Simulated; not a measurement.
# La2O2I2, a composed functional: a self-consistent calculation at fixed positions

Program: an electronic-structure code (development build), plane waves with its own PAW datasets. The cell is strained, with displaced atoms. It was generated, and needn't be a real material.

## Input

Lengths are in Å, energies in eV and positions fractional. Keys for the starting density, mixing and convergence are left out.

```yaml
crystal:
  lattice:
    - [4.103338, 0.074794, 0.030359]
    - [0.074794, 4.053603, 0.026064]
    - [0.066858, 0.057398, 9.335945]
  atoms:
    - { symbol: La, position: [0.948359, 0.539851, 0.14403] }
    - { symbol: La, position: [0.445653, 0.998041, 0.854056] }
    - { symbol: O, position: [0.028642, 0.047622, 0.001642] }
    - { symbol: O, position: [0.454409, 0.437019, 0.981047] }
    - { symbol: I, position: [0.966649, 0.440161, 0.651853] }
    - { symbol: I, position: [0.500834, 0.971193, 0.334102] }
kpoints:
  mp_grid: { grid: [3, 3, 1], shift: [0, 0, 0] }
magnetization:
  spin_polarized: false
scf:
  occupations: { method: fermi_dirac }
hamiltonian:
  pseudopotentials: { kind: paw }
  xc:
    exchange: pbe
    correlation: pbe
    exx: { coeff: 0.111, omega: 0.302 }
basis:
  ecutwfc: 420
```

## Result

The hybrid ran on the mesh above. Its free energy and density were then corrected to a 5×5×2 mesh, by adding the change that a PBE run showed between the two meshes.

- Free energy: -28679.0628 eV per cell, -4779.8438 eV per atom (its zero depends on the PAW datasets)
- Valence electrons: 68
- k-points at the start of the run: 5
- Spin: not polarised

Electrons near each atom are the smooth valence density's integral over a sphere (radii in Å: La 1.40, O 0.95, I 1.40). The spheres may overlap, only waves up to 11 Å⁻¹ are summed, and the values aren't ionic charges.

| Atom | Electrons |
|---|---|
| La 1 | 8.15 |
| La 2 | 8.36 |
| O 3 | 5.70 |
| O 4 | 5.70 |
| I 5 | 15.17 |
| I 6 | 15.18 |

Long-wave Fourier components of the smooth valence density, as the integral over the cell of the density times exp(-iG·r), in electrons:

| h k l | d, Å | Re | Im |
|---|---|---|---|
| 0 0 1 | 9.335 | 6.29 | 0.02 |
| 0 0 2 | 4.667 | -3.57 | 0.15 |
| 1 0 0 | 4.101 | -0.15 | 0.15 |
| 0 1 0 | 4.051 | 1.06 | -4.41 |
| 1 0 1 | 3.774 | 0.49 | 7.24 |
| 1 0 -1 | 3.735 | -1.59 | -15.0 |
| 0 1 1 | 3.733 | 7.52 | -12.6 |
| 0 1 -1 | 3.700 | -5.88 | 10.2 |
| 0 0 3 | 3.112 | 21.7 | 4.10 |
| 1 0 2 | 3.103 | 7.10 | -30.6 |
| 0 1 2 | 3.078 | -5.60 | 21.8 |
| 1 0 -2 | 3.059 | -2.79 | 24.5 |
| 0 1 -2 | 3.041 | 2.15 | -27.6 |
| 1 1 0 | 2.936 | -18.0 | -8.10 |

This state isn't known to be the ground state.
